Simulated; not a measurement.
# AuAgCs2Cl5, PBE: a self-consistent calculation at fixed positions

Program: an electronic-structure code (development build), plane waves with its own PAW datasets. The cell is a crystal's, with a point defect. It was generated, and needn't be a real material.

## Input

Lengths are in Å, energies in eV and positions fractional. Keys for the starting density, mixing and convergence are left out.

```yaml
crystal:
  lattice:
    - [0.077555, 7.410512, -0.026794]
    - [7.386907, 0.077555, -0.024234]
    - [3.750308, 3.76402, -5.563997]
  atoms:
    - { symbol: Au, position: [0.998354, 0.995618, 0.999803] }
    - { symbol: Ag, position: [0.49606, 0.505824, 0.993091] }
    - { symbol: Cs, position: [0.74606, 0.255551, 0.504681] }
    - { symbol: Cs, position: [0.25183, 0.752563, 0.494311] }
    - { symbol: Cl, position: [0.292685, 0.299042, 0.429457] }
    - { symbol: Cl, position: [0.703524, 0.707006, 0.569041] }
    - { symbol: Cl, position: [0.211526, 0.221984, 0.998774] }
    - { symbol: Cl, position: [0.224645, 0.767132, 0.012319] }
    - { symbol: Cl, position: [0.77046, 0.767738, 0.999343] }
kpoints:
  mp_grid: { grid: [3, 3, 3], shift: [0.0, 0.5, 0.5] }
magnetization:
  spin_polarized: false
scf:
  occupations: { method: fermi_dirac }
  lower_state_search: "off"
hamiltonian:
  pseudopotentials: { kind: paw }
  xc: pbe
basis:
  ecutwfc: 420
```

## Result

- Free energy: -37488.4015 eV per cell, -4165.3779 eV per atom (its zero depends on the PAW datasets)
- Energy extrapolated to zero smearing: -37488.3403 eV per cell
- Valence electrons: 91
- k-points at the start of the run: 14
- Spin: not polarised

Electrons near each atom are the smooth valence density's integral over a sphere (radii in Å: Au 1.40, Ag 1.40, Cs 1.40, Cl 1.28). The spheres may overlap, only waves up to 11 Å⁻¹ are summed, and the values aren't ionic charges.

| Atom | Electrons |
|---|---|
| Au 1 | 17.82 |
| Ag 2 | 17.99 |
| Cs 3 | 6.67 |
| Cs 4 | 6.67 |
| Cl 5 | 6.20 |
| Cl 6 | 6.23 |
| Cl 7 | 6.24 |
| Cl 8 | 6.23 |
| Cl 9 | 6.21 |

Long-wave Fourier components of the smooth valence density, as its integral over the cell times exp(-iG·r), in electrons:

| h k l | d, Å | Re | Im |
|---|---|---|---|
| 1 0 1 | 6.179 | 0.37 | -6.92 |
| 0 1 1 | 6.163 | 1.30 | 6.44 |
| 1 0 0 | 6.138 | -0.71 | -6.16 |
| 0 1 0 | 6.127 | -1.51 | 7.25 |
| 0 0 1 | 5.538 | 27.0 | 0.27 |
| 1 1 1 | 5.286 | 26.5 | 0.14 |
| 1 -1 0 | 5.177 | 37.4 | -0.50 |
| 1 1 2 | 3.843 | 24.2 | 0.15 |
| 1 1 0 | 3.806 | 25.2 | -0.30 |
| 1 -1 1 | 3.783 | 33.1 | 0.76 |
| 1 -1 -1 | 3.781 | 33.3 | -1.31 |
| 2 0 1 | 3.705 | 32.6 | -0.05 |
| 0 2 1 | 3.693 | 32.3 | 0.35 |
| 1 0 2 | 3.314 | 5.63 | -5.09 |

This state isn't known to be the ground state.
